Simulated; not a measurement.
# Cd4As4Na4, a composed functional: a self-consistent calculation at fixed positions

Program: an electronic-structure code (development build), plane waves with its own PAW datasets. The cell is disordered. It was generated, and needn't be a real material.

## Input

Lengths are in Å, energies in eV and positions fractional. Keys for the starting density, mixing and convergence are left out.

```yaml
crystal:
  lattice:
    - [6.27306, -0.713044, 1.011556]
    - [-0.180423, 7.695471, -0.219212]
    - [-0.128178, -0.340012, 6.470738]
  atoms:
    - { symbol: Cd, position: [0.15478, 0.619095, 0.776636] }
    - { symbol: Cd, position: [0.902326, 0.253934, 0.797935] }
    - { symbol: Cd, position: [0.061443, 0.938374, 0.592535] }
    - { symbol: Cd, position: [0.506596, 0.048046, 0.671434] }
    - { symbol: As, position: [0.505068, 0.373954, 0.900523] }
    - { symbol: As, position: [0.66571, 0.581268, 0.226094] }
    - { symbol: As, position: [0.316648, 0.325157, 0.564875] }
    - { symbol: As, position: [0.84977, 0.488441, 0.516923] }
    - { symbol: Na, position: [0.265223, 0.723235, 0.219949] }
    - { symbol: Na, position: [0.115699, 0.294151, 0.192474] }
    - { symbol: Na, position: [0.606627, 0.157119, 0.214659] }
    - { symbol: Na, position: [0.66219, 0.73955, 0.836058] }
kpoints:
  mp_grid: { grid: [3, 3, 3], shift: [0.5, 0.5, 0.5] }
magnetization:
  spin_polarized: false
scf:
  occupations: { method: fermi_dirac }
  lower_state_search: "off"
hamiltonian:
  pseudopotentials: { kind: paw }
  xc: { exchange: r2scan, correlation: pbesol }
basis:
  ecutwfc: 500
```

## Result

- Free energy: -58549.2638 eV per cell, -4879.1053 eV per atom (its zero depends on the PAW datasets)
- Energy extrapolated to zero smearing: -58549.1789 eV per cell
- Valence electrons: 176
- k-points at the start of the run: 14
- Spin: not polarised

Electrons near each atom are the smooth valence density's integral over a sphere (radii in Å: Cd 1.40, As 1.40, Na 1.40). The spheres may overlap, only waves up to 11 Å⁻¹ are summed, and the values aren't ionic charges.

| Atom | Electrons |
|---|---|
| Cd 1 | 18.70 |
| Cd 2 | 18.76 |
| Cd 3 | 18.68 |
| Cd 4 | 18.70 |
| As 5 | 14.01 |
| As 6 | 13.87 |
| As 7 | 13.99 |
| As 8 | 13.98 |
| Na 9 | 8.23 |
| Na 10 | 8.28 |
| Na 11 | 8.24 |
| Na 12 | 8.30 |

Long-wave Fourier components of the smooth valence density, as the integral over the cell of the density times exp(-iG·r), in electrons:

| h k l | d, Å | Re | Im |
|---|---|---|---|
| 0 1 0 | 7.612 | -21.1 | -19.4 |
| 0 0 1 | 6.401 | -17.9 | 45.7 |
| 1 0 0 | 6.274 | 0.31 | -1.34 |
| 1 -1 0 | 5.181 | -11.4 | -13.8 |
| 0 1 -1 | 5.055 | -23.9 | -11.1 |
| 1 0 1 | 4.817 | -6.64 | 20.8 |
| 0 1 1 | 4.757 | -5.02 | 11.2 |
| 1 1 0 | 4.561 | 3.11 | 3.09 |
| 1 -1 1 | 4.368 | -4.55 | 3.11 |
| 1 0 -1 | 4.206 | -21.6 | -2.48 |
| 1 1 1 | 3.827 | -5.54 | 1.06 |
| 0 2 0 | 3.806 | -3.21 | -5.95 |
| 1 -1 -1 | 3.755 | 1.96 | 35.2 |
| 1 1 -1 | 3.611 | 30.2 | 0.45 |

This state isn't known to be the ground state.
